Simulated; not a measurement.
# GaRbI3, LC-ωPBE: a self-consistent calculation at fixed positions

Program: an electronic-structure code (development build), plane waves with its own PAW datasets. The cell is a known structure type with other elements put in, at an estimated volume. It was generated, and needn't be a real material.

## Input

Lengths are in Å, energies in eV and positions fractional. Keys for the starting density, mixing and convergence are left out.

```yaml
crystal:
  lattice:
    - [5.974111, 0.0, 0.0]
    - [0.0, 5.974111, 0.0]
    - [0.0, 0.0, 5.974111]
  atoms:
    - { symbol: Ga, position: [0.0, 0.0, 0.0] }
    - { symbol: Rb, position: [0.5, 0.5, 0.5] }
    - { symbol: I, position: [0.5, 0.0, 0.0] }
    - { symbol: I, position: [0.0, 0.5, 0.0] }
    - { symbol: I, position: [0.0, 0.0, 0.5] }
kpoints:
  mp_grid: { grid: [2, 2, 2], shift: [0, 0, 0] }
magnetization:
  spin_polarized: false
scf:
  occupations: { method: fermi_dirac, width: 0.0309 }
hamiltonian:
  pseudopotentials: { kind: paw }
  xc: lc_wpbe
basis:
  ecutwfc: 420
```

## Result

The hybrid ran on the mesh above. Its free energy and density were then corrected to a 3×3×3 mesh, by adding the change that a PBE run showed between the two meshes.

- Free energy: -29588.8215 eV per cell, -5917.7643 eV per atom (its zero depends on the PAW datasets)
- Valence electrons: 73
- k-points at the start of the run: 4
- Spin: not polarised

Electrons near each atom are the smooth valence density's integral over a sphere (radii in Å: Ga 1.40, Rb 1.40, I 1.40). The spheres may overlap, only waves up to 11 Å⁻¹ are summed, and the values aren't ionic charges.

| Atom | Electrons |
|---|---|
| Ga 1 | 11.52 |
| Rb 2 | 7.36 |
| I 3 | 15.10 |
| I 4 | 15.10 |
| I 5 | 15.10 |

Long-wave Fourier components of the smooth valence density, as its integral over the cell times exp(-iG·r), in electrons:

| h k l | d, Å | Re | Im |
|---|---|---|---|
| 0 0 1 | 5.974 | 19.2 | 0.00 |
| 0 1 0 | 5.974 | 19.2 | 0.00 |
| 1 0 0 | 5.974 | 19.2 | 0.00 |
| 0 1 1 | 4.224 | 3.23 | 0.00 |
| 0 1 -1 | 4.224 | 3.23 | 0.00 |
| 1 0 1 | 4.224 | 3.23 | 0.00 |
| 1 0 -1 | 4.224 | 3.23 | 0.00 |
| 1 1 0 | 4.224 | 3.23 | 0.00 |
| 1 -1 0 | 4.224 | 3.23 | 0.00 |
| 1 1 1 | 3.449 | -29.2 | 0.00 |
| 1 1 -1 | 3.449 | -29.2 | 0.00 |
| 1 -1 1 | 3.449 | -29.2 | 0.00 |
| 1 -1 -1 | 3.449 | -29.2 | 0.00 |
| 0 0 2 | 2.987 | 43.3 | 0.00 |

This state isn't known to be the ground state.
